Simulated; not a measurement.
# Np2O2S2, r2SCAN: a self-consistent calculation at fixed positions

Program: an electronic-structure code (development build), plane waves with its own PAW datasets. The cell matches entry 9009174 of the Crystallography Open Database, at 1.017 times its volume per atom.

## Input

Lengths are in Å, energies in eV and positions fractional. Keys for the starting density, mixing and convergence are left out.

```yaml
crystal:
  lattice:
    - [3.846713, 0.0, 0.0]
    - [0.0, 3.846713, 0.0]
    - [0.0, 0.0, 6.691772]
  atoms:
    - { symbol: Np, position: [0.0, 0.5, 0.2] }
    - { symbol: Np, position: [0.5, 0.0, 0.8] }
    - { symbol: O, position: [0.0, 0.0, 0.0] }
    - { symbol: O, position: [0.5, 0.5, 0.0] }
    - { symbol: S, position: [0.0, 0.5, 0.638] }
    - { symbol: S, position: [0.5, 0.0, 0.362] }
kpoints:
  mp_grid: { grid: [5, 5, 3], shift: [0.0, 0.0, 0.0] }
magnetization:
  spin_polarized: false
scf:
  occupations: { method: fermi_dirac }
  lower_state_search: "off"
hamiltonian:
  pseudopotentials: { kind: paw }
  xc: r2scan
basis:
  ecutwfc: 500
```

## Result

- Free energy: -32100.5419 eV per cell, -5350.0903 eV per atom (its zero depends on the PAW datasets)
- Energy extrapolated to zero smearing: -32100.2224 eV per cell
- Valence electrons: 54
- k-points at the start of the run: 12
- Spin: not polarised

Electrons near each atom are the smooth valence density's integral over a sphere (radii in Å: Np 1.40, O 0.95, S 1.32). The spheres may overlap, only waves up to 11 Å⁻¹ are summed, and the values aren't ionic charges.

| Atom | Electrons |
|---|---|
| Np 1 | 11.98 |
| Np 2 | 11.98 |
| O 3 | 5.75 |
| O 4 | 5.75 |
| S 5 | 5.41 |
| S 6 | 5.41 |

Long-wave Fourier components of the smooth valence density, as the integral over the cell of the density times exp(-iG·r), in electrons:

| h k l | d, Å | Re | Im |
|---|---|---|---|
| 0 0 1 | 6.692 | 12.3 | 0.00 |
| 0 0 2 | 3.346 | -3.53 | 0.00 |
| 0 1 1 | 3.335 | 0.00 | 9.30 |
| 0 1 -1 | 3.335 | 0.00 | -9.30 |
| 1 0 1 | 3.335 | 0.00 | -9.30 |
| 1 0 -1 | 3.335 | 0.00 | 9.30 |
| 1 1 0 | 2.720 | -7.08 | 0.00 |
| 1 -1 0 | 2.720 | -7.08 | 0.00 |
| 0 1 2 | 2.525 | 0.00 | 9.40 |
| 0 1 -2 | 2.525 | 0.00 | -9.40 |
| 1 0 2 | 2.525 | 0.00 | -9.40 |
| 1 0 -2 | 2.525 | 0.00 | 9.40 |
| 1 1 1 | 2.520 | 7.32 | 0.00 |
| 1 1 -1 | 2.520 | 7.32 | 0.00 |

A later search on this cell and these settings reached a state 9.3 meV per atom lower, so the state above isn't the ground state.
